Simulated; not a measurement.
# Ti2O4, PBEsol with spin-orbit coupling: a self-consistent calculation at fixed positions

Program: an electronic-structure code (development build), plane waves with its own PAW datasets. The cell matches entry 1530151 of the Crystallography Open Database, at 1.000 times its volume per atom.

## Input

Lengths are in Å, energies in eV and positions fractional. Keys for the starting density, mixing and convergence are left out.

```yaml
crystal:
  lattice:
    - [-1.89, 1.89, 4.755]
    - [1.89, -1.89, 4.755]
    - [1.89, 1.89, -4.755]
  atoms:
    - { symbol: Ti, position: [0.0, 0.0, 0.0], spin: 1, spin_axis: [0.34649, 0.34649, -0.87172] }
    - { symbol: Ti, position: [0.75, 0.25, 0.5], spin: 1, spin_axis: [0.34649, 0.34649, -0.87172] }
    - { symbol: O, position: [0.1775, 0.1775, 0.0] }
    - { symbol: O, position: [0.9275, 0.4275, 0.5] }
    - { symbol: O, position: [0.5725, 0.0725, 0.5] }
    - { symbol: O, position: [0.8225, 0.8225, 0.0] }
kpoints:
  mp_grid: { grid: [5, 5, 7], shift: [0.0, 0.0, 0.5] }
magnetization:
  noncollinear: true
  spin_orbit: true
scf:
  occupations: { method: cold, width: 0.0154 }
hamiltonian:
  pseudopotentials: { kind: paw_fr }
  xc: pbesol
basis:
  ecutwfc: 420
```

## Result

- Free energy: -7195.4135 eV per cell, -1199.2356 eV per atom (its zero depends on the PAW datasets)
- Energy extrapolated to zero smearing: -7195.4135 eV per cell
- Valence electrons: 48
- k-points at the start of the run: 54
- Spin: spinor wavefunctions, with every site's spin moment under 0.01 μB

Electrons near each atom are the smooth valence density's integral over a sphere (radii in Å: Ti 1.40, O 0.95). The spheres may overlap, only waves up to 11 Å⁻¹ are summed, and the values aren't ionic charges.

| Atom | Electrons |
|---|---|
| Ti 1 | 13.07 |
| Ti 2 | 13.07 |
| O 3 | 5.89 |
| O 4 | 5.89 |
| O 5 | 5.89 |
| O 6 | 5.89 |

Long-wave Fourier components of the smooth valence density, as its integral over the cell times exp(-iG·r), in electrons:

| h k l | d, Å | Re | Im |
|---|---|---|---|
| 1 0 -1 | 3.513 | 12.3 | -12.3 |
| 0 1 0 | 3.513 | 12.3 | -12.3 |
| 0 1 -1 | 3.513 | 12.3 | 12.3 |
| 1 0 0 | 3.513 | 12.3 | 12.3 |
| 2 1 -2 | 2.429 | -1.56 | -1.56 |
| 1 2 -2 | 2.429 | -1.56 | 1.56 |
| 1 2 -1 | 2.429 | -1.56 | -1.56 |
| 2 1 -1 | 2.429 | -1.56 | 1.56 |
| 2 2 -2 | 2.377 | 7.81 | 0.00 |
| 2 0 -1 | 2.330 | 2.53 | 0.00 |
| 0 2 -1 | 2.330 | 2.53 | 0.00 |
| 1 1 0 | 2.330 | 2.53 | 0.00 |
| 1 1 -2 | 2.330 | 2.53 | 0.00 |
| 1 -1 1 | 1.890 | 20.4 | 0.00 |

This state isn't known to be the ground state.
